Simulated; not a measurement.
# CsHgCl3, a composed functional with spin-orbit coupling: a self-consistent calculation at fixed positions

Program: an electronic-structure code (development build), plane waves with its own PAW datasets. The cell is strained, with displaced atoms. It was generated, and needn't be a real material.

## Input

Lengths are in Å, energies in eV and positions fractional. Keys for the starting density, mixing and convergence are left out.

```yaml
crystal:
  lattice:
    - [5.421308, 0.017291, -0.077249]
    - [0.017291, 5.448702, 0.081095]
    - [-0.077249, 0.081095, 5.532181]
  atoms:
    - { symbol: Cs, position: [0.009073, 0.976346, 0.991664] }
    - { symbol: Hg, position: [0.491097, 0.50482, 0.506308] }
    - { symbol: Cl, position: [0.988462, 0.491943, 0.500743] }
    - { symbol: Cl, position: [0.510123, 0.007564, 0.516634] }
    - { symbol: Cl, position: [0.482528, 0.500981, 0.983358] }
kpoints:
  mp_grid: { grid: [2, 2, 2], shift: [0, 0, 0] }
magnetization:
  noncollinear: true
  spin_orbit: true
scf:
  occupations: { method: cold, width: 0.2909 }
hamiltonian:
  pseudopotentials: { kind: paw_fr }
  xc: { exchange: pbe, correlation: pbe, exx: { coeff: 0.327 } }
basis:
  ecutwfc: 420
```

## Result

The hybrid ran on the mesh above. Its free energy and density were then corrected to a 4×4×3 mesh, by adding the change that a PBE run showed between the two meshes.

- Free energy: -22741.3696 eV per cell, -4548.2739 eV per atom (its zero depends on the PAW datasets)
- Valence electrons: 50
- k-points at the start of the run: 8
- Spin: spinor wavefunctions, with every site's spin moment under 0.01 μB

Electrons near each atom are the smooth valence density's integral over a sphere (radii in Å: Cs 1.40, Hg 1.40, Cl 1.28). The spheres may overlap, only waves up to 11 Å⁻¹ are summed, and the values aren't ionic charges.

| Atom | Electrons |
|---|---|
| Cs 1 | 6.67 |
| Hg 2 | 18.24 |
| Cl 3 | 6.21 |
| Cl 4 | 6.21 |
| Cl 5 | 6.22 |

Long-wave Fourier components of the smooth valence density, as its integral over the cell times exp(-iG·r), in electrons:

| h k l | d, Å | Re | Im |
|---|---|---|---|
| 0 0 1 | 5.529 | -16.5 | 2.27 |
| 0 1 0 | 5.447 | -16.6 | 0.88 |
| 1 0 0 | 5.420 | -16.4 | -1.13 |
| 0 1 1 | 3.939 | 14.5 | 0.34 |
| 1 0 -1 | 3.926 | 14.4 | 0.73 |
| 1 1 0 | 3.855 | 14.4 | 1.21 |
| 1 -1 0 | 3.829 | 14.1 | 0.86 |
| 0 1 -1 | 3.824 | 14.3 | 1.09 |
| 1 0 1 | 3.817 | 14.3 | -1.90 |
| 1 -1 -1 | 3.209 | 1.92 | -2.03 |
| 1 1 1 | 3.164 | 1.53 | 1.09 |
| 1 1 -1 | 3.161 | 1.75 | -0.28 |
| 1 -1 1 | 3.089 | 1.32 | -0.63 |
| 0 0 2 | 2.764 | 23.2 | -0.68 |

This state isn't known to be the ground state.
